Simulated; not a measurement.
# Li4O8W2, r2SCAN: a self-consistent calculation at fixed positions

Program: an electronic-structure code (development build), plane waves with its own PAW datasets. The cell is disordered. It was generated, and needn't be a real material.

## Input

Lengths are in Å, energies in eV and positions fractional. Keys for the starting density, mixing and convergence are left out.

```yaml
crystal:
  lattice:
    - [4.871105, 0.241941, -0.188251]
    - [1.101961, 6.100365, -0.712561]
    - [0.324736, -1.863125, 5.592659]
  atoms:
    - { symbol: Li, position: [0.855808, 0.710148, 0.591918] }
    - { symbol: Li, position: [0.089666, 0.580444, 0.129048] }
    - { symbol: Li, position: [0.328249, 0.865946, 0.554401] }
    - { symbol: Li, position: [0.375113, 0.026503, 0.182203] }
    - { symbol: O, position: [0.943679, 0.117876, 0.535828] }
    - { symbol: O, position: [0.909697, 0.433869, 0.767402] }
    - { symbol: O, position: [0.01003, 0.322537, 0.38523] }
    - { symbol: O, position: [0.967022, 0.957177, 0.216506] }
    - { symbol: O, position: [0.344202, 0.410826, 0.333925] }
    - { symbol: O, position: [0.202982, 0.73759, 0.819815] }
    - { symbol: O, position: [0.702465, 0.927114, 0.391349] }
    - { symbol: O, position: [0.60694, 0.538184, 0.280162] }
    - { symbol: W, position: [0.905714, 0.157122, 0.951777] }
    - { symbol: W, position: [0.440136, 0.318916, 0.680905] }
kpoints:
  mp_grid: { grid: [4, 3, 4], shift: [0.0, 0.0, 0.0] }
magnetization:
  spin_polarized: false
scf:
  occupations: { method: tetrahedron }
  lower_state_search: "off"
hamiltonian:
  pseudopotentials: { kind: paw }
  xc: r2scan
basis:
  ecutwfc: 500
```

## Result

- Free energy: -26140.7862 eV per cell, -1867.1990 eV per atom (its zero depends on the PAW datasets)
- Valence electrons: 88
- k-points at the start of the run: 26
- Spin: not polarised

Electrons near each atom are the smooth valence density's integral over a sphere (radii in Å: Li 1.40, O 0.95, W 1.40). The spheres may overlap, only waves up to 11 Å⁻¹ are summed, and the values aren't ionic charges.

| Atom | Electrons |
|---|---|
| Li 1 | 2.93 |
| Li 2 | 2.88 |
| Li 3 | 2.96 |
| Li 4 | 2.94 |
| O 5 | 5.48 |
| O 6 | 5.49 |
| O 7 | 5.46 |
| O 8 | 5.50 |
| O 9 | 5.46 |
| O 10 | 5.51 |
| O 11 | 5.52 |
| O 12 | 5.45 |
| W 13 | 11.86 |
| W 14 | 11.75 |

Long-wave Fourier components of the smooth valence density, as its integral over the cell times exp(-iG·r), in electrons:

| h k l | d, Å | Re | Im |
|---|---|---|---|
| 0 1 0 | 5.516 | -1.02 | -17.5 |
| 0 0 1 | 5.361 | -8.92 | 0.65 |
| 0 1 -1 | 5.042 | -2.72 | 5.89 |
| 1 0 0 | 4.723 | 12.3 | 3.17 |
| 1 1 0 | 4.140 | 13.5 | 3.65 |
| 1 0 1 | 3.751 | 11.8 | 0.69 |
| 1 1 -1 | 3.692 | 11.0 | -6.93 |
| 1 0 -1 | 3.368 | 4.00 | -1.26 |
| 1 -1 1 | 3.245 | -0.87 | -13.4 |
| 0 1 1 | 3.228 | 6.82 | -1.66 |
| 1 -1 0 | 3.210 | 6.51 | 9.41 |
| 0 2 -1 | 3.020 | -2.76 | 5.19 |
| 1 1 1 | 2.976 | 6.43 | -0.03 |
| 0 1 -2 | 2.944 | 12.3 | -0.68 |

This state isn't known to be the ground state.
